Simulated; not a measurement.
# Lu2Cr2O8, a composed functional: a self-consistent calculation at fixed positions

Program: an electronic-structure code (development build), plane waves with its own PAW datasets. The cell is a slab in vacuum. It was generated, and needn't be a real material.

## Input

Lengths are in Å, energies in eV and positions fractional. Keys for the starting density, mixing and convergence are left out.

```yaml
crystal:
  lattice:
    - [10.105572, 0.0, 0.0]
    - [0.095163, -5.895897, 0.0]
    - [0.0, 0.0, 18.78679176]
  atoms:
    - { symbol: Lu, position: [0.653267, 0.784426, 0.52592354] }
    - { symbol: Lu, position: [0.411551, 0.315314, 0.5237646] }
    - { symbol: Cr, position: [0.15066, 0.826578, 0.52423413] }
    - { symbol: Cr, position: [0.907287, 0.312843, 0.52850722] }
    - { symbol: O, position: [0.25461, 0.042238, 0.49998049] }
    - { symbol: O, position: [0.005108, 0.262836, 0.46096997] }
    - { symbol: O, position: [0.05989, 0.789432, 0.45244553] }
    - { symbol: O, position: [0.812698, 0.524806, 0.50885355] }
    - { symbol: O, position: [0.822169, 0.086249, 0.54755447] }
    - { symbol: O, position: [0.25398, 0.579374, 0.5468086] }
    - { symbol: O, position: [0.495803, 0.635026, 0.45765001] }
    - { symbol: O, position: [0.583148, 0.136653, 0.45986204] }
kpoints:
  mp_grid: { grid: [2, 3, 1], shift: [0.5, 0.0, 0.0] }
magnetization:
  spin_polarized: false
scf:
  occupations: { method: fermi_dirac }
  lower_state_search: "off"
hamiltonian:
  pseudopotentials: { kind: paw }
  xc: { exchange: b88, correlation: lda }
efield:
  axis: 3
  dipole_correction: true
  amplitude: -0.234
basis:
  ecutwfc: 420
```

## Result

- Free energy: -41130.5547 eV per cell, -3427.5462 eV per atom (its zero depends on the PAW datasets)
- Energy extrapolated to zero smearing: -41130.4234 eV per cell
- Valence electrons: 126
- k-points at the start of the run: 3
- Spin: not polarised

Electrons near each atom are the smooth valence density's integral over a sphere (radii in Å: Lu 1.40, Cr 1.40, O 0.95). The spheres may overlap, only waves up to 11 Å⁻¹ are summed, and the values aren't ionic charges.

| Atom | Electrons |
|---|---|
| Lu 1 | 22.71 |
| Lu 2 | 22.69 |
| Cr 3 | 14.83 |
| Cr 4 | 16.01 |
| O 5 | 5.62 |
| O 6 | 5.57 |
| O 7 | 5.54 |
| O 8 | 5.78 |
| O 9 | 5.69 |
| O 10 | 5.61 |
| O 11 | 5.45 |
| O 12 | 5.40 |

Long-wave Fourier components of the smooth valence density, as its integral over the cell times exp(-iG·r), in electrons:

| h k l | d, Å | Re | Im |
|---|---|---|---|
| 0 0 1 | 18.787 | -122 | 9.45 |
| 1 0 0 | 10.104 | -9.99 | 2.85 |
| 0 0 2 | 9.393 | 112 | -18.0 |
| 1 0 1 | 8.899 | 8.92 | -3.92 |
| 1 0 -1 | 8.899 | 11.0 | -1.58 |
| 1 0 2 | 6.880 | -7.87 | 4.80 |
| 1 0 -2 | 6.880 | -11.8 | 0.09 |
| 0 0 3 | 6.262 | -95.8 | 25.2 |
| 0 1 0 | 5.896 | -2.48 | -0.18 |
| 0 1 1 | 5.625 | 2.64 | -0.83 |
| 0 1 -1 | 5.625 | 2.23 | 1.35 |
| 1 0 3 | 5.323 | 6.84 | -5.52 |
| 1 0 -3 | 5.323 | 12.3 | 1.56 |
| 1 1 0 | 5.128 | -0.33 | 1.22 |

This state isn't known to be the ground state.
